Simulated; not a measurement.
# N4C2Cl4Sr4, PBE: a self-consistent calculation at fixed positions

Program: an electronic-structure code (development build), plane waves with its own PAW datasets. The cell is a slab in vacuum. It was generated, and needn't be a real material.

## Input

Lengths are in Å, energies in eV and positions fractional. Keys for the starting density, mixing and convergence are left out.

```yaml
crystal:
  lattice:
    - [7.446597, 0.0, 0.0]
    - [0.309545, 4.023524, 0.0]
    - [0.0, 0.0, 20.225606]
  atoms:
    - { symbol: "N", position: [0.559202, 0.068654, 0.027979] }
    - { symbol: "N", position: [0.623866, 0.650853, 0.27093] }
    - { symbol: "N", position: [0.486646, 0.612781, 0.15697] }
    - { symbol: "N", position: [0.548328, 0.187076, 0.400492] }
    - { symbol: C, position: [0.552379, 0.624799, 0.213708] }
    - { symbol: C, position: [0.620351, 0.20109, 0.456922] }
    - { symbol: Cl, position: [0.887724, 0.113167, 0.150913] }
    - { symbol: Cl, position: [0.953475, 0.678884, 0.394971] }
    - { symbol: Cl, position: [0.157286, 0.565706, 0.035918] }
    - { symbol: Cl, position: [0.223145, 0.147793, 0.276755] }
    - { symbol: Sr, position: [0.300241, 0.098075, 0.126343] }
    - { symbol: Sr, position: [0.368618, 0.668951, 0.368295] }
    - { symbol: Sr, position: [0.747646, 0.570061, 0.060289] }
    - { symbol: Sr, position: [0.805893, 0.142986, 0.303897] }
kpoints:
  mp_grid: { grid: [3, 5, 1], shift: [0.0, 0.5, 0.0] }
magnetization:
  spin_polarized: false
scf:
  occupations: { method: fermi_dirac }
  lower_state_search: "off"
hamiltonian:
  pseudopotentials: { kind: paw }
  xc: pbe
basis:
  ecutwfc: 420
```

## Result

- Free energy: -20546.3863 eV per cell, -1467.5990 eV per atom (its zero depends on the PAW datasets)
- Energy extrapolated to zero smearing: -20546.2190 eV per cell
- Valence electrons: 96
- k-points at the start of the run: 8
- Spin: not polarised

Electrons near each atom are the smooth valence density's integral over a sphere (radii in Å: N 1.02, C 1.06, Cl 1.28, Sr 1.40). The spheres may overlap, only waves up to 11 Å⁻¹ are summed, and the values aren't ionic charges.

| Atom | Electrons |
|---|---|
| N 1 | 4.35 |
| N 2 | 5.23 |
| N 3 | 5.29 |
| N 4 | 5.24 |
| C 5 | 5.00 |
| C 6 | 4.06 |
| Cl 7 | 6.26 |
| Cl 8 | 6.23 |
| Cl 9 | 6.22 |
| Cl 10 | 6.26 |
| Sr 11 | 8.07 |
| Sr 12 | 8.05 |
| Sr 13 | 8.06 |
| Sr 14 | 8.05 |

Long-wave Fourier components of the smooth valence density, as the integral over the cell of the density times exp(-iG·r), in electrons:

| h k l | d, Å | Re | Im |
|---|---|---|---|
| 0 0 1 | 20.226 | 10.2 | -62.8 |
| 0 0 2 | 10.113 | -2.75 | -1.22 |
| 1 0 0 | 7.425 | -13.2 | 6.33 |
| 1 0 1 | 6.970 | 4.27 | 6.57 |
| 1 0 -1 | 6.970 | -2.47 | -10.5 |
| 0 0 3 | 6.742 | 13.3 | -22.8 |
| 1 0 2 | 5.985 | -1.17 | 0.88 |
| 1 0 -2 | 5.985 | 2.45 | 0.95 |
| 0 0 4 | 5.056 | -9.79 | -11.1 |
| 1 0 3 | 4.991 | 1.98 | 3.13 |
| 1 0 -3 | 4.991 | 2.98 | -0.54 |
| 1 0 4 | 4.179 | 1.70 | 1.75 |
| 1 0 -4 | 4.179 | -2.39 | 11.2 |
| 0 0 5 | 4.045 | 1.06 | -3.55 |

This state isn't known to be the ground state.
